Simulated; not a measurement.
# CoSbLi, r2SCAN: a self-consistent calculation at fixed positions

Program: an electronic-structure code (development build), plane waves with its own PAW datasets. The cell is a known structure type with other elements put in, then strained and with its atoms displaced. It was generated, and needn't be a real material.

## Input

Lengths are in Å, energies in eV and positions fractional. Keys for the starting density, mixing and convergence are left out.

```yaml
crystal:
  lattice:
    - [2.308866, 3.939889, 0.010614]
    - [-2.250499, 3.906191, -0.021234]
    - [0.030001, -0.005775, 4.354344]
  atoms:
    - { symbol: Co, position: [0.660018, 0.697211, 0.004276] }
    - { symbol: Sb, position: [0.660404, 0.660663, 0.498836] }
    - { symbol: Li, position: [0.96271, 0.020552, 0.511747] }
kpoints:
  mp_grid: { grid: [5, 5, 4], shift: [0.0, 0.5, 0.0] }
magnetization:
  spin_polarized: false
scf:
  occupations: { method: gaussian, width: 0.0307 }
  lower_state_search: "off"
hamiltonian:
  pseudopotentials: { kind: paw }
  xc: r2scan
basis:
  ecutwfc: 500
```

## Result

- Free energy: -11832.3363 eV per cell, -3944.1121 eV per atom (its zero depends on the PAW datasets)
- Energy extrapolated to zero smearing: -11832.3331 eV per cell
- Valence electrons: 35
- k-points at the start of the run: 51
- Spin: not polarised

Electrons near each atom are the smooth valence density's integral over a sphere (radii in Å: Co 1.39, Sb 1.40, Li 1.40). The spheres may overlap, only waves up to 11 Å⁻¹ are summed, and the values aren't ionic charges.

| Atom | Electrons |
|---|---|
| Co 1 | 16.84 |
| Sb 2 | 13.61 |
| Li 3 | 2.67 |

Long-wave Fourier components of the smooth valence density, as its integral over the cell times exp(-iG·r), in electrons:

| h k l | d, Å | Re | Im |
|---|---|---|---|
| 0 0 1 | 4.354 | 1.11 | -0.32 |
| 1 0 0 | 3.967 | -11.3 | 21.6 |
| 1 1 0 | 3.923 | -11.4 | -20.5 |
| 0 1 0 | 3.916 | -8.32 | 22.1 |
| 1 0 1 | 2.948 | -3.44 | 3.02 |
| 0 1 -1 | 2.931 | -1.62 | 4.32 |
| 1 1 -1 | 2.918 | -5.39 | -2.44 |
| 1 0 -1 | 2.917 | -4.05 | 2.34 |
| 1 1 1 | 2.910 | -6.05 | -1.71 |
| 0 1 1 | 2.893 | -0.86 | 4.86 |
| 2 1 0 | 2.283 | 18.9 | 0.18 |
| 1 -1 0 | 2.279 | 18.8 | 3.05 |
| 1 2 0 | 2.254 | 18.3 | -2.81 |
| 0 0 2 | 2.177 | 17.9 | -0.70 |

This state isn't known to be the ground state.
